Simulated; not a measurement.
# Mg2Pb2Li4, a composed functional: a self-consistent calculation at fixed positions

Program: an electronic-structure code (development build), plane waves with its own PAW datasets. The cell is disordered. It was generated, and needn't be a real material.

## Input

Lengths are in Å, energies in eV and positions fractional. Keys for the starting density, mixing and convergence are left out.

```yaml
crystal:
  lattice:
    - [6.16113, -1.097502, 1.039971]
    - [-0.571227, 5.135957, -1.219104]
    - [-1.359823, -1.191859, 5.309444]
  atoms:
    - { symbol: Mg, position: [0.477983, 0.066361, 0.038749] }
    - { symbol: Mg, position: [0.159171, 0.108039, 0.701751] }
    - { symbol: Pb, position: [0.894747, 0.565546, 0.263712] }
    - { symbol: Pb, position: [0.060575, 0.098502, 0.194626] }
    - { symbol: Li, position: [0.05747, 0.587214, 0.742391] }
    - { symbol: Li, position: [0.458426, 0.616929, 0.565747] }
    - { symbol: Li, position: [0.679005, 0.117479, 0.516132] }
    - { symbol: Li, position: [0.491109, 0.591886, 0.086716] }
kpoints:
  mp_grid: { grid: [3, 4, 4], shift: [0.5, 0.5, 0.0] }
magnetization:
  spin_polarized: false
scf:
  occupations: { method: fermi_dirac }
  lower_state_search: "off"
hamiltonian:
  pseudopotentials: { kind: paw }
  xc:
    exchange: { pbe: { weight: 1.0, kappa: 0.928, mu: 0.2526 } }
    correlation: pbe
basis:
  ecutwfc: 420
```

## Result

- Free energy: -28612.9812 eV per cell, -3576.6227 eV per atom (its zero depends on the PAW datasets)
- Energy extrapolated to zero smearing: -28612.9344 eV per cell
- Valence electrons: 60
- k-points at the start of the run: 24
- Spin: not polarised

Electrons near each atom are the smooth valence density's integral over a sphere (radii in Å: Mg 1.40, Pb 1.40, Li 1.40). The spheres may overlap, only waves up to 11 Å⁻¹ are summed, and the values aren't ionic charges.

| Atom | Electrons |
|---|---|
| Mg 1 | 9.04 |
| Mg 2 | 9.02 |
| Pb 3 | 12.21 |
| Pb 4 | 12.22 |
| Li 5 | 2.77 |
| Li 6 | 2.61 |
| Li 7 | 2.57 |
| Li 8 | 2.77 |

Long-wave Fourier components of the smooth valence density, as the integral over the cell of the density times exp(-iG·r), in electrons:

| h k l | d, Å | Re | Im |
|---|---|---|---|
| 1 0 0 | 5.922 | 12.3 | -5.35 |
| 0 0 1 | 5.054 | 5.98 | -12.8 |
| 0 1 0 | 4.554 | 9.10 | -7.94 |
| 0 1 -1 | 4.479 | 5.81 | -7.35 |
| 1 -1 0 | 4.458 | 4.63 | -9.93 |
| 1 0 -1 | 4.267 | -15.5 | 5.89 |
| 1 -1 1 | 3.933 | -7.35 | -1.24 |
| 1 0 1 | 3.527 | 3.34 | -8.73 |
| 1 1 -1 | 3.296 | -2.06 | -3.39 |
| 1 1 0 | 3.113 | -8.34 | -12.1 |
| 2 -1 0 | 3.023 | 12.2 | -15.2 |
| 2 0 0 | 2.961 | 14.6 | -3.86 |
| 1 -1 -1 | 2.958 | 0.45 | -5.16 |
| 0 1 1 | 2.829 | 7.28 | 1.34 |

This state isn't known to be the ground state.
